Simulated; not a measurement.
# Na4Zn2Sn2, PBE: a self-consistent calculation at fixed positions

Program: an electronic-structure code (development build), plane waves with its own PAW datasets. The cell is a known structure type with other elements put in, then strained and with its atoms displaced. It was generated, and needn't be a real material.

## Input

Lengths are in Å, energies in eV and positions fractional. Keys for the starting density, mixing and convergence are left out.

```yaml
crystal:
  lattice:
    - [4.9061, 0.110323, 0.10038]
    - [-2.357507, 4.540443, 0.01865]
    - [0.200717, 0.158944, 10.680955]
  atoms:
    - { symbol: Na, position: [0.341644, 0.667752, 0.578149] }
    - { symbol: Na, position: [0.678363, 0.320126, 0.069753] }
    - { symbol: Na, position: [0.308137, 0.650997, 0.924766] }
    - { symbol: Na, position: [0.708516, 0.34171, 0.412796] }
    - { symbol: Zn, position: [0.004924, 0.995445, 0.248837] }
    - { symbol: Zn, position: [0.982282, 0.973564, 0.761366] }
    - { symbol: Sn, position: [0.320636, 0.670617, 0.262238] }
    - { symbol: Sn, position: [0.642805, 0.338478, 0.74283] }
kpoints:
  mp_grid: { grid: [4, 4, 2], shift: [0.0, 0.0, 0.0] }
magnetization:
  spin_polarized: false
scf:
  occupations: { method: fermi_dirac }
  lower_state_search: "off"
hamiltonian:
  pseudopotentials: { kind: paw }
  xc: pbe
basis:
  ecutwfc: 420
```

## Result

- Free energy: -24632.7503 eV per cell, -3079.0938 eV per atom (its zero depends on the PAW datasets)
- Energy extrapolated to zero smearing: -24632.7196 eV per cell
- Valence electrons: 88
- k-points at the start of the run: 20
- Spin: not polarised

Electrons near each atom are the smooth valence density's integral over a sphere (radii in Å: Na 1.40, Zn 1.40, Sn 1.40). The spheres may overlap, only waves up to 11 Å⁻¹ are summed, and the values aren't ionic charges.

| Atom | Electrons |
|---|---|
| Na 1 | 8.22 |
| Na 2 | 8.19 |
| Na 3 | 8.21 |
| Na 4 | 8.23 |
| Zn 5 | 10.99 |
| Zn 6 | 10.96 |
| Sn 7 | 12.21 |
| Sn 8 | 12.18 |

Long-wave Fourier components of the smooth valence density, as its integral over the cell times exp(-iG·r), in electrons:

| h k l | d, Å | Re | Im |
|---|---|---|---|
| 0 0 1 | 10.671 | -0.20 | -0.15 |
| 0 0 2 | 5.336 | -26.4 | 2.88 |
| 0 1 0 | 4.591 | -6.48 | 1.82 |
| 1 0 0 | 4.401 | -3.35 | 0.19 |
| 0 1 1 | 4.262 | 6.18 | -2.22 |
| 1 -1 0 | 4.249 | -7.19 | -1.01 |
| 0 1 -1 | 4.174 | -3.28 | -0.35 |
| 1 0 1 | 4.139 | -4.83 | -3.16 |
| 1 0 -1 | 4.002 | 7.10 | 2.48 |
| 1 -1 1 | 3.975 | 7.25 | 2.56 |
| 1 -1 -1 | 3.921 | -5.62 | -4.62 |
| 0 0 3 | 3.557 | 3.87 | 0.18 |
| 0 1 2 | 3.530 | -18.2 | -2.62 |
| 1 0 2 | 3.478 | -13.8 | 3.32 |

This state isn't known to be the ground state.
